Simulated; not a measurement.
# Ge4Ag2Ni4, PBE: a self-consistent calculation at fixed positions

Program: an electronic-structure code (development build), plane waves with its own PAW datasets. The cell is a known structure type with other elements put in, at an estimated volume. It was generated, and needn't be a real material.

## Input

Lengths are in Å, energies in eV and positions fractional. Keys for the starting density, mixing and convergence are left out.

```yaml
crystal:
  lattice:
    - [5.011318, 0.0, 0.0]
    - [0.0, 3.996572, 0.0]
    - [0.0, 0.0, 6.822359]
  atoms:
    - { symbol: Ge, position: [0.25, 0.5, 0.803] }
    - { symbol: Ge, position: [0.75, 0.5, 0.197] }
    - { symbol: Ag, position: [0.0, 0.0, 0.0] }
    - { symbol: Ag, position: [0.5, 0.0, 0.0] }
    - { symbol: Ni, position: [0.25, 0.5, 0.154] }
    - { symbol: Ni, position: [0.75, 0.5, 0.846] }
    - { symbol: Ni, position: [0.0, 0.5, 0.5] }
    - { symbol: Ni, position: [0.5, 0.5, 0.5] }
    - { symbol: Ge, position: [0.25, 0.0, 0.374] }
    - { symbol: Ge, position: [0.75, 0.0, 0.626] }
kpoints:
  mp_grid: { grid: [4, 5, 3], shift: [0.0, 0.0, 0.0] }
magnetization:
  spin_polarized: false
scf:
  occupations: { method: cold, width: 0.0632 }
  lower_state_search: "off"
hamiltonian:
  pseudopotentials: { kind: paw }
  xc: pbe
basis:
  ecutwfc: 420
```

## Result

- Free energy: -55720.0726 eV per cell, -5572.0073 eV per atom (its zero depends on the PAW datasets)
- Energy extrapolated to zero smearing: -55720.0715 eV per cell
- Valence electrons: 166
- k-points at the start of the run: 18
- Spin: not polarised

Electrons near each atom are the smooth valence density's integral over a sphere (radii in Å: Ge 1.40, Ag 1.40, Ni 1.38). The spheres may overlap, only waves up to 11 Å⁻¹ are summed, and the values aren't ionic charges.

| Atom | Electrons |
|---|---|
| Ge 1 | 13.18 |
| Ge 2 | 13.18 |
| Ag 3 | 18.60 |
| Ag 4 | 18.60 |
| Ni 5 | 18.05 |
| Ni 6 | 18.05 |
| Ni 7 | 18.05 |
| Ni 8 | 18.05 |
| Ge 9 | 13.05 |
| Ge 10 | 13.05 |

Long-wave Fourier components of the smooth valence density, as its integral over the cell times exp(-iG·r), in electrons:

| h k l | d, Å | Re | Im |
|---|---|---|---|
| 0 0 1 | 6.822 | 10.5 | 0.00 |
| 1 0 1 | 4.039 | -20.0 | 0.00 |
| 1 0 -1 | 4.039 | 20.0 | 0.00 |
| 0 1 0 | 3.997 | -31.3 | 0.00 |
| 0 1 1 | 3.448 | 18.8 | 0.00 |
| 0 1 -1 | 3.448 | 18.8 | 0.00 |
| 0 0 2 | 3.411 | 29.5 | 0.00 |
| 1 1 1 | 2.841 | -9.07 | 0.00 |
| 1 1 -1 | 2.841 | 9.07 | 0.00 |
| 1 -1 1 | 2.841 | -9.07 | 0.00 |
| 1 -1 -1 | 2.841 | 9.07 | 0.00 |
| 1 0 2 | 2.820 | 5.29 | 0.00 |
| 1 0 -2 | 2.820 | -5.29 | 0.00 |
| 0 1 2 | 2.595 | 19.8 | 0.00 |

This state isn't known to be the ground state.
